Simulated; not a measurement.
# Rh3Sn3, PBE: a self-consistent calculation at fixed positions

Program: an electronic-structure code (development build), plane waves with its own PAW datasets. The cell is a known structure type with other elements put in, at an estimated volume. It was generated, and needn't be a real material.

## Input

Lengths are in Å, energies in eV and positions fractional. Keys for the starting density, mixing and convergence are left out.

```yaml
crystal:
  lattice:
    - [5.40225221, 0.0, 0.0]
    - [-2.7011261, 4.67849153, 0.0]
    - [0.0, 0.0, 4.57003864]
  atoms:
    - { symbol: Rh, position: [0.5, 0.0, 0.0], spin: 1, spin_axis: [-0.92901, -0.2202, 0.29741] }
    - { symbol: Rh, position: [0.5, 0.5, 0.0], spin: 1, spin_axis: [-0.89246, -0.37094, -0.25675] }
    - { symbol: Rh, position: [0.0, 0.5, 0.0], spin: 1, spin_axis: [-0.79528, -0.60411, -0.05076] }
    - { symbol: Sn, position: [0.3333, 0.6667, 0.5] }
    - { symbol: Sn, position: [0.6666, 0.3333, 0.5] }
    - { symbol: Sn, position: [0.0, 0.0, 0.0] }
kpoints:
  mp_grid: { grid: [4, 4, 4], shift: [0.0, 0.0, 0.0] }
magnetization:
  noncollinear: true
  spin_orbit: false
scf:
  occupations: { method: methfessel_paxton, width: 0.1625 }
hamiltonian:
  pseudopotentials: { kind: paw }
  xc: pbe
basis:
  ecutwfc: 420
```

## Result

- Free energy: -37283.4623 eV per cell, -6213.9104 eV per atom (its zero depends on the PAW datasets)
- Energy extrapolated to zero smearing: -37283.4629 eV per cell
- Valence electrons: 93
- k-points at the start of the run: 48
- Spin: spinor wavefunctions, with every site's spin moment under 0.01 μB

Electrons near each atom are the smooth valence density's integral over a sphere (radii in Å: Rh 1.40, Sn 1.40). The spheres may overlap, only waves up to 11 Å⁻¹ are summed, and the values aren't ionic charges.

| Atom | Electrons |
|---|---|
| Rh 1 | 16.49 |
| Rh 2 | 16.49 |
| Rh 3 | 16.49 |
| Sn 4 | 12.34 |
| Sn 5 | 12.34 |
| Sn 6 | 12.34 |

Long-wave Fourier components of the smooth valence density, as the integral over the cell of the density times exp(-iG·r), in electrons:

| h k l | d, Å | Re | Im |
|---|---|---|---|
| 0 1 0 | 4.678 | -14.0 | 0.00 |
| 1 0 0 | 4.678 | -14.0 | 0.00 |
| 1 -1 0 | 4.678 | -14.0 | 0.00 |
| 0 0 1 | 4.570 | 30.9 | 0.00 |
| 0 1 1 | 3.269 | 6.01 | 0.00 |
| 0 1 -1 | 3.269 | 6.01 | 0.00 |
| 1 0 1 | 3.269 | 6.01 | 0.00 |
| 1 0 -1 | 3.269 | 6.01 | 0.00 |
| 1 -1 1 | 3.269 | 6.01 | 0.00 |
| 1 -1 -1 | 3.269 | 6.01 | 0.00 |
| 1 1 0 | 2.701 | 12.3 | 0.00 |
| 1 -2 0 | 2.701 | 12.3 | 0.00 |
| 2 -1 0 | 2.701 | 12.3 | 0.01 |
| 0 2 0 | 2.339 | 24.7 | 0.00 |

This state isn't known to be the ground state.
